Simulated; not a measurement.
# TaB2, a composed functional: a self-consistent calculation at fixed positions

Program: an electronic-structure code (development build), plane waves with its own PAW datasets. The cell matches entry 1510840 of the Crystallography Open Database, at 1.012 times its volume per atom.

## Input

Lengths are in Å, energies in eV and positions fractional. Keys for the starting density, mixing and convergence are left out.

```yaml
crystal:
  lattice:
    - [3.10929537, 0.0, 0.0]
    - [-1.55464769, 2.6927281, 0.0]
    - [0.0, 0.0, 3.23780354]
  atoms:
    - { symbol: Ta, position: [0.0, 0.0, 0.0] }
    - { symbol: B, position: [0.3333, 0.6667, 0.5] }
    - { symbol: B, position: [0.6666, 0.3333, 0.5] }
kpoints:
  mp_grid: { grid: [7, 7, 6], shift: [0.0, 0.0, 0.5] }
magnetization:
  spin_polarized: false
scf:
  occupations: { method: fermi_dirac }
  lower_state_search: "off"
hamiltonian:
  pseudopotentials: { kind: paw }
  xc: { exchange: { rpbe: 0.85, pbe: 0.15 }, correlation: pbesol }
basis:
  ecutwfc: 420
```

## Result

- Free energy: -10273.8223 eV per cell, -3424.6074 eV per atom (its zero depends on the PAW datasets)
- Energy extrapolated to zero smearing: -10273.8054 eV per cell
- Valence electrons: 19
- k-points at the start of the run: 48
- Spin: not polarised

Electrons near each atom are the smooth valence density's integral over a sphere (radii in Å: Ta 1.40, B 1.15). The spheres may overlap, only waves up to 11 Å⁻¹ are summed, and the values aren't ionic charges.

| Atom | Electrons |
|---|---|
| Ta 1 | 11.67 |
| B 2 | 3.47 |
| B 3 | 3.47 |

Long-wave Fourier components of the smooth valence density, as its integral over the cell times exp(-iG·r), in electrons:

| h k l | d, Å | Re | Im |
|---|---|---|---|
| 0 0 1 | 3.238 | 4.07 | 0.00 |
| 1 0 0 | 2.693 | 4.53 | 0.00 |
| 1 -1 0 | 2.693 | 4.53 | 0.00 |
| 0 1 0 | 2.693 | 4.53 | 0.00 |
| 1 0 1 | 2.070 | 4.31 | 0.00 |
| 1 0 -1 | 2.070 | 4.31 | 0.00 |
| 1 -1 1 | 2.070 | 4.31 | 0.00 |
| 1 -1 -1 | 2.070 | 4.31 | 0.00 |
| 0 1 1 | 2.070 | 4.31 | 0.00 |
| 0 1 -1 | 2.070 | 4.31 | 0.00 |
| 0 0 2 | 1.619 | 2.32 | 0.00 |
| 2 -1 0 | 1.555 | 1.94 | 0.00 |
| 1 1 0 | 1.555 | 1.94 | 0.00 |
| 1 -2 0 | 1.555 | 1.94 | 0.00 |

This state isn't known to be the ground state.
